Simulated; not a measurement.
# C3NH7, PBE: a self-consistent calculation at fixed positions

Program: an electronic-structure code (development build), plane waves with its own PAW datasets. The system is an isolated atom, molecule or cluster in a periodic box.

## Input

Lengths are in Å, energies in eV and positions fractional. Keys for the starting density, mixing and convergence are left out.

```yaml
crystal:
  lattice:
    - [11.97091, 0.0, 0.0]
    - [0.0, 11.6379, 0.0]
    - [0.0, 0.0, 11.741701]
  atoms:
    - { symbol: C, position: [0.54311212, 0.40852443, 0.575577799] }
    - { symbol: C, position: [0.569274494, 0.499311251, 0.51092287] }
    - { symbol: C, position: [0.486119592, 0.538728324, 0.420303747] }
    - { symbol: "N", position: [0.380660753, 0.572200127, 0.475967798] }
    - { symbol: H, position: [0.466243304, 0.364362424, 0.564032305] }
    - { symbol: H, position: [0.601971142, 0.379795694, 0.638858657] }
    - { symbol: H, position: [0.645773492, 0.53870041, 0.521414312] }
    - { symbol: H, position: [0.470824178, 0.471552348, 0.361141343] }
    - { symbol: H, position: [0.518861468, 0.607726218, 0.376319321] }
    - { symbol: H, position: [0.354226508, 0.499997571, 0.520439673] }
    - { symbol: H, position: [0.401573384, 0.635637576, 0.534817827] }
kpoints:
  mp_grid: { grid: [1, 1, 1], shift: [0.0, 0.0, 0.0] }
magnetization:
  spin_polarized: false
scf:
  occupations: { method: fermi_dirac }
  lower_state_search: "off"
hamiltonian:
  pseudopotentials: { kind: paw }
  xc: pbe
basis:
  ecutwfc: 420
```

## Result

- Free energy: -1248.1469 eV per cell, -113.4679 eV per atom (its zero depends on the PAW datasets)
- Energy extrapolated to zero smearing: -1248.1469 eV per cell
- Valence electrons: 24
- k-points at the start of the run: 1
- Spin: not polarised

Electrons near each atom are the smooth valence density's integral over a sphere (radii in Å: C 1.06, N 1.02, H 0.66). The spheres may overlap, only waves up to 11 Å⁻¹ are summed, and the values aren't ionic charges.

| Atom | Electrons |
|---|---|
| C 1 | 4.62 |
| C 2 | 4.66 |
| C 3 | 4.81 |
| N 4 | 5.40 |
| H 5 | 0.91 |
| H 6 | 0.89 |
| H 7 | 0.95 |
| H 8 | 0.92 |
| H 9 | 0.96 |
| H 10 | 0.93 |
| H 11 | 0.93 |

Long-wave Fourier components of the smooth valence density, as its integral over the cell times exp(-iG·r), in electrons:

| h k l | d, Å | Re | Im |
|---|---|---|---|
| 1 0 0 | 11.971 | -20.2 | -1.30 |
| 0 0 1 | 11.742 | -21.2 | -0.47 |
| 0 1 0 | 11.638 | -20.8 | 0.99 |
| 1 0 1 | 8.383 | 16.1 | 1.97 |
| 1 0 -1 | 8.383 | 19.3 | 0.90 |
| 1 1 0 | 8.345 | 20.1 | 0.70 |
| 1 -1 0 | 8.345 | 15.0 | 1.40 |
| 0 1 1 | 8.266 | 21.0 | -0.39 |
| 0 1 -1 | 8.266 | 15.9 | -2.01 |
| 1 1 1 | 6.802 | -18.6 | -1.15 |
| 1 1 -1 | 6.802 | -16.7 | -0.03 |
| 1 -1 1 | 6.802 | -9.46 | -2.78 |
| 1 -1 -1 | 6.802 | -16.8 | -0.55 |
| 2 0 0 | 5.986 | 11.5 | 1.03 |

This state isn't known to be the ground state.
